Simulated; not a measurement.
# PY, r2SCAN: a self-consistent calculation at fixed positions

Program: an electronic-structure code (development build), plane waves with its own PAW datasets. The cell matches entry 1537922 of the Crystallography Open Database, at 0.973 times its volume per atom.

## Input

Lengths are in Å, energies in eV and positions fractional. Keys for the starting density, mixing and convergence are left out.

```yaml
crystal:
  lattice:
    - [0.0, 2.805209, 2.805209]
    - [2.805209, 0.0, 2.805209]
    - [2.805209, 2.805209, 0.0]
  atoms:
    - { symbol: P, position: [0.0, 0.0, 0.0] }
    - { symbol: "Y", position: [0.5, 0.5, 0.5] }
kpoints:
  mp_grid: { grid: [6, 6, 6], shift: [0.0, 0.0, 0.0] }
magnetization:
  spin_polarized: false
scf:
  occupations: { method: fermi_dirac, width: 0.0144 }
  lower_state_search: "off"
hamiltonian:
  pseudopotentials: { kind: paw }
  xc: r2scan
basis:
  ecutwfc: 500
```

## Result

- Free energy: -4622.6334 eV per cell, -2311.3167 eV per atom (its zero depends on the PAW datasets)
- Energy extrapolated to zero smearing: -4622.6334 eV per cell
- Valence electrons: 16
- k-points at the start of the run: 16
- Spin: not polarised

Electrons near each atom are the smooth valence density's integral over a sphere (radii in Å: P 1.39, Y 1.40). The spheres may overlap, only waves up to 11 Å⁻¹ are summed, and the values aren't ionic charges.

| Atom | Electrons |
|---|---|
| P 1 | 4.72 |
| Y 2 | 8.88 |

Long-wave Fourier components of the smooth valence density, as the integral over the cell of the density times exp(-iG·r), in electrons:

| h k l | d, Å | Re | Im |
|---|---|---|---|
| 0 0 1 | 3.239 | -3.49 | 0.00 |
| 0 1 0 | 3.239 | -3.49 | 0.00 |
| 1 0 0 | 3.239 | -3.49 | 0.00 |
| 1 1 1 | 3.239 | -3.49 | 0.00 |
| 0 1 1 | 2.805 | 6.42 | 0.00 |
| 1 0 1 | 2.805 | 6.42 | 0.00 |
| 1 1 0 | 2.805 | 6.42 | 0.00 |
| 0 1 -1 | 1.984 | 3.04 | 0.00 |
| 1 0 -1 | 1.984 | 3.04 | 0.00 |
| 1 1 2 | 1.984 | 3.04 | 0.00 |
| 1 2 1 | 1.984 | 3.04 | 0.00 |
| 1 -1 0 | 1.984 | 3.04 | 0.00 |
| 2 1 1 | 1.984 | 3.04 | 0.00 |
| 0 1 2 | 1.692 | -2.03 | 0.00 |

This state isn't known to be the ground state.
